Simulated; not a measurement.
# GdH2Ru2Si4, r2SCAN: a self-consistent calculation at fixed positions

Program: an electronic-structure code (development build), plane waves with its own PAW datasets. The cell is a stack of two films. It was generated, and needn't be a real material.

## Input

Lengths are in Å, energies in eV and positions fractional. Keys for the starting density, mixing and convergence are left out.

```yaml
crystal:
  lattice:
    - [3.759122, 0.046428, -0.009969]
    - [1.839353, -3.282231, -0.010382]
    - [-0.026198, 0.016381, 10.138236]
  atoms:
    - { symbol: Gd, position: [0.585038, 0.964653, 0.153676] }
    - { symbol: H, position: [0.902773, 0.28856, 0.221559] }
    - { symbol: H, position: [0.239843, 0.627965, 0.075222] }
    - { symbol: Ru, position: [0.361513, 0.220954, 0.359958] }
    - { symbol: Ru, position: [0.720966, 0.536407, 0.683809] }
    - { symbol: Si, position: [0.696117, 0.548864, 0.436438] }
    - { symbol: Si, position: [0.04255, 0.861017, 0.772782] }
    - { symbol: Si, position: [0.3753, 0.214527, 0.600219] }
    - { symbol: Si, position: [0.718955, 0.521105, 0.932214] }
kpoints:
  mp_grid: { grid: [5, 5, 2], shift: [0.0, 0.0, 0.5] }
magnetization:
  spin_polarized: false
scf:
  occupations: { method: fermi_dirac, width: 0.04 }
  lower_state_search: standard
hamiltonian:
  pseudopotentials: { kind: paw }
  xc: r2scan
basis:
  ecutwfc: 500
```

## Result

- Free energy: -23707.7973 eV per cell, -2634.1997 eV per atom (its zero depends on the PAW datasets)
- Energy extrapolated to zero smearing: -23707.7836 eV per cell
- Valence electrons: 68
- k-points at the start of the run: 25
- Spin: not polarised

Electrons near each atom are the smooth valence density's integral over a sphere (radii in Å: Gd 1.40, H 0.66, Ru 1.40, Si 1.40). The spheres may overlap, only waves up to 11 Å⁻¹ are summed, and the values aren't ionic charges.

| Atom | Electrons |
|---|---|
| Gd 1 | 16.23 |
| H 2 | 0.66 |
| H 3 | 0.64 |
| Ru 4 | 15.84 |
| Ru 5 | 16.02 |
| Si 6 | 3.92 |
| Si 7 | 3.72 |
| Si 8 | 3.94 |
| Si 9 | 3.18 |

Long-wave Fourier components of the smooth valence density, as its integral over the cell times exp(-iG·r), in electrons:

| h k l | d, Å | Re | Im |
|---|---|---|---|
| 0 0 1 | 10.138 | -7.63 | -7.43 |
| 0 0 2 | 5.069 | -15.0 | -9.32 |
| 0 0 3 | 3.379 | 7.89 | -11.6 |
| 0 1 0 | 3.305 | 0.61 | -5.33 |
| 1 0 0 | 3.302 | -18.2 | 9.16 |
| 1 1 0 | 3.233 | -19.3 | -3.08 |
| 0 1 -1 | 3.145 | 16.7 | 26.1 |
| 1 0 -1 | 3.142 | 10.4 | -7.06 |
| 0 1 1 | 3.139 | -0.12 | -9.83 |
| 1 0 1 | 3.137 | -8.90 | 15.4 |
| 1 1 -1 | 3.086 | -13.0 | -11.8 |
| 1 1 1 | 3.075 | 15.5 | 17.2 |
| 0 1 -2 | 2.773 | -10.6 | 1.35 |
| 1 0 -2 | 2.771 | -12.4 | -9.61 |

This state isn't known to be the ground state.
